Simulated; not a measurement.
# W2Hg2O8, PBE: a self-consistent calculation at fixed positions

Program: an electronic-structure code (development build), plane waves with its own PAW datasets. The cell matches entry 2012578 of the Crystallography Open Database, at 0.979 times its volume per atom.

## Input

Lengths are in Å, energies in eV and positions fractional. Keys for the starting density, mixing and convergence are left out.

```yaml
crystal:
  lattice:
    - [0.0, 5.966459, 0.0]
    - [5.650267, -2.98323, 0.0]
    - [2.013233, 0.0, -4.696776]
  atoms:
    - { symbol: W, position: [0.1868, 0.0, 0.75] }
    - { symbol: W, position: [0.8132, 0.0, 0.25] }
    - { symbol: Hg, position: [0.5, 0.5, 0.0] }
    - { symbol: Hg, position: [0.0, 0.5, 0.5] }
    - { symbol: O, position: [0.1884, 0.1932, 0.9709] }
    - { symbol: O, position: [0.9952, 0.8068, 0.5291] }
    - { symbol: O, position: [0.8116, 0.8068, 0.0291] }
    - { symbol: O, position: [0.0048, 0.1932, 0.4709] }
    - { symbol: O, position: [0.4811, 0.2302, 0.5277] }
    - { symbol: O, position: [0.2509, 0.7698, 0.9723] }
    - { symbol: O, position: [0.5189, 0.7698, 0.4723] }
    - { symbol: O, position: [0.7491, 0.2302, 0.0277] }
kpoints:
  mp_grid: { grid: [4, 4, 4], shift: [0.0, 0.0, 0.0] }
magnetization:
  spin_polarized: false
scf:
  occupations: { method: fermi_dirac }
  lower_state_search: "off"
hamiltonian:
  pseudopotentials: { kind: paw }
  xc: pbe
basis:
  ecutwfc: 420
```

## Result

- Free energy: -52934.4939 eV per cell, -4411.2078 eV per atom (its zero depends on the PAW datasets)
- Energy extrapolated to zero smearing: -52934.4939 eV per cell
- Valence electrons: 116
- k-points at the start of the run: 24
- Spin: not polarised

Electrons near each atom are the smooth valence density's integral over a sphere (radii in Å: W 1.40, Hg 1.40, O 0.95). The spheres may overlap, only waves up to 11 Å⁻¹ are summed, and the values aren't ionic charges.

| Atom | Electrons |
|---|---|
| W 1 | 13.95 |
| W 2 | 13.95 |
| Hg 3 | 18.62 |
| Hg 4 | 18.62 |
| O 5 | 5.79 |
| O 6 | 5.79 |
| O 7 | 5.79 |
| O 8 | 5.79 |
| O 9 | 5.78 |
| O 10 | 5.78 |
| O 11 | 5.78 |
| O 12 | 5.78 |

Long-wave Fourier components of the smooth valence density, as its integral over the cell times exp(-iG·r), in electrons:

| h k l | d, Å | Re | Im |
|---|---|---|---|
| 0 1 0 | 5.193 | -1.58 | 0.00 |
| 1 0 0 | 5.174 | 12.3 | 0.00 |
| 1 -1 0 | 5.174 | 12.3 | 0.00 |
| 1 0 1 | 3.877 | -5.62 | 0.00 |
| 1 -1 -1 | 3.877 | 5.62 | 0.00 |
| 1 0 -1 | 3.181 | -39.9 | 0.00 |
| 1 -1 1 | 3.181 | 39.9 | 0.00 |
| 1 1 1 | 3.037 | 38.4 | 0.00 |
| 1 -2 -1 | 3.037 | -38.4 | 0.00 |
| 1 1 0 | 2.994 | 8.48 | 0.00 |
| 1 -2 0 | 2.994 | 8.48 | 0.00 |
| 2 -1 0 | 2.983 | -29.6 | 0.00 |
| 0 2 0 | 2.597 | 6.27 | 0.00 |
| 2 0 0 | 2.587 | 15.4 | 0.00 |

This state isn't known to be the ground state.
